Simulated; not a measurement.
# K2Br2F2, a composed functional: a self-consistent calculation at fixed positions

Program: an electronic-structure code (development build), plane waves with its own PAW datasets. The cell is a known structure type with other elements put in, at an estimated volume. It was generated, and needn't be a real material.

## Input

Lengths are in Å, energies in eV and positions fractional. Keys for the starting density, mixing and convergence are left out.

```yaml
crystal:
  lattice:
    - [4.527789, 0.0, 0.0]
    - [0.0, 4.527789, 0.0]
    - [0.0, 0.0, 7.473664]
  atoms:
    - { symbol: K, position: [0.25, 0.25, 0.1911] }
    - { symbol: K, position: [0.75, 0.75, 0.8089] }
    - { symbol: Br, position: [0.25, 0.25, 0.6497] }
    - { symbol: Br, position: [0.75, 0.75, 0.3503] }
    - { symbol: F, position: [0.75, 0.25, 0.0] }
    - { symbol: F, position: [0.25, 0.75, 0.0] }
kpoints:
  mp_grid: { grid: [4, 4, 3], shift: [0.0, 0.0, 0.0] }
magnetization:
  spin_polarized: false
scf:
  occupations: { method: fermi_dirac }
  lower_state_search: "off"
hamiltonian:
  pseudopotentials: { kind: paw }
  xc: { exchange: rpw86, correlation: pbe }
basis:
  ecutwfc: 420
```

## Result

- Free energy: -10380.5337 eV per cell, -1730.0890 eV per atom (its zero depends on the PAW datasets)
- Energy extrapolated to zero smearing: -10380.3469 eV per cell
- Valence electrons: 46
- k-points at the start of the run: 12
- Spin: not polarised

Electrons near each atom are the smooth valence density's integral over a sphere (radii in Å: K 1.40, Br 1.40, F 0.96). The spheres may overlap, only waves up to 11 Å⁻¹ are summed, and the values aren't ionic charges.

| Atom | Electrons |
|---|---|
| K 1 | 7.84 |
| K 2 | 7.84 |
| Br 3 | 5.81 |
| Br 4 | 5.81 |
| F 5 | 6.56 |
| F 6 | 6.56 |

Long-wave Fourier components of the smooth valence density, as its integral over the cell times exp(-iG·r), in electrons:

| h k l | d, Å | Re | Im |
|---|---|---|---|
| 0 0 1 | 7.474 | 12.4 | 0.00 |
| 0 1 1 | 3.873 | -4.89 | 0.00 |
| 0 1 -1 | 3.873 | 4.89 | 0.00 |
| 1 0 1 | 3.873 | -4.89 | 0.00 |
| 1 0 -1 | 3.873 | 4.89 | 0.00 |
| 0 0 2 | 3.737 | 1.01 | 0.00 |
| 1 1 0 | 3.202 | -5.56 | 0.00 |
| 1 -1 0 | 3.202 | 5.56 | 0.00 |
| 1 1 1 | 2.943 | 10.5 | 0.00 |
| 1 1 -1 | 2.943 | 10.5 | 0.00 |
| 1 -1 1 | 2.943 | -10.5 | 0.00 |
| 1 -1 -1 | 2.943 | -10.5 | 0.00 |
| 0 1 2 | 2.882 | -11.5 | 0.00 |
| 0 1 -2 | 2.882 | 11.5 | 0.00 |

This state isn't known to be the ground state.
